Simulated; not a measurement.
# Mg2S2Br7, PBE: a self-consistent calculation at fixed positions

Program: an electronic-structure code (development build), plane waves with its own PAW datasets. The cell is a crystal's, with a point defect. It was generated, and needn't be a real material.

## Input

Lengths are in Å, energies in eV and positions fractional. Keys for the starting density, mixing and convergence are left out.

```yaml
crystal:
  lattice:
    - [3.425869, 5.373789, -0.058638]
    - [3.367703, -5.335601, 0.097307]
    - [-0.048549, 0.128542, -8.879909]
  atoms:
    - { symbol: Mg, position: [0.962803, 0.034808, 0.001589] }
    - { symbol: Mg, position: [0.949361, 0.974261, 0.487241] }
    - { symbol: S, position: [0.344747, 0.575538, 0.75387] }
    - { symbol: S, position: [0.643196, 0.387297, 0.238978] }
    - { symbol: Br, position: [0.264056, 0.744024, 0.907617] }
    - { symbol: Br, position: [0.725602, 0.251884, 0.451145] }
    - { symbol: Br, position: [0.728594, 0.224534, 0.026174] }
    - { symbol: Br, position: [0.669958, 0.752158, 0.747891] }
    - { symbol: Br, position: [0.274549, 0.176126, 0.251534] }
    - { symbol: Br, position: [0.797624, 0.714782, 0.248014] }
    - { symbol: Br, position: [0.173428, 0.217654, 0.771197] }
kpoints:
  mp_grid: { grid: [3, 3, 2], shift: [0.0, 0.0, 0.5] }
magnetization:
  spin_polarized: false
scf:
  occupations: { method: fermi_dirac }
  lower_state_search: "off"
hamiltonian:
  pseudopotentials: { kind: paw }
  xc: pbe
basis:
  ecutwfc: 420
```

## Result

- Free energy: -25124.7873 eV per cell, -2284.0716 eV per atom (its zero depends on the PAW datasets)
- Energy extrapolated to zero smearing: -25124.7125 eV per cell
- Valence electrons: 81
- k-points at the start of the run: 9
- Spin: not polarised

Electrons near each atom are the smooth valence density's integral over a sphere (radii in Å: Mg 1.40, S 1.32, Br 1.40). The spheres may overlap, only waves up to 11 Å⁻¹ are summed, and the values aren't ionic charges.

| Atom | Electrons |
|---|---|
| Mg 1 | 9.11 |
| Mg 2 | 8.81 |
| S 3 | 6.59 |
| S 4 | 6.27 |
| Br 5 | 6.56 |
| Br 6 | 6.23 |
| Br 7 | 6.31 |
| Br 8 | 6.61 |
| Br 9 | 6.28 |
| Br 10 | 6.66 |
| Br 11 | 6.45 |

Long-wave Fourier components of the smooth valence density, as its integral over the cell times exp(-iG·r), in electrons:

| h k l | d, Å | Re | Im |
|---|---|---|---|
| 0 0 1 | 8.877 | 6.78 | -0.40 |
| 1 0 0 | 5.765 | 9.84 | 9.88 |
| 0 1 0 | 5.707 | 12.5 | -6.63 |
| 1 -1 0 | 5.353 | 19.0 | 3.42 |
| 0 1 -1 | 4.856 | 9.81 | 1.69 |
| 1 0 1 | 4.848 | 11.9 | -6.12 |
| 1 0 -1 | 4.822 | -11.7 | -3.87 |
| 0 1 1 | 4.746 | -8.81 | -1.44 |
| 1 -1 1 | 4.644 | -21.7 | 3.81 |
| 1 -1 -1 | 4.526 | 12.9 | 3.42 |
| 0 0 2 | 4.438 | -0.08 | 7.29 |
| 0 1 -2 | 3.547 | 20.5 | -6.62 |
| 1 0 2 | 3.527 | 20.3 | 10.7 |
| 1 0 -2 | 3.507 | 13.0 | 8.13 |

This state isn't known to be the ground state.
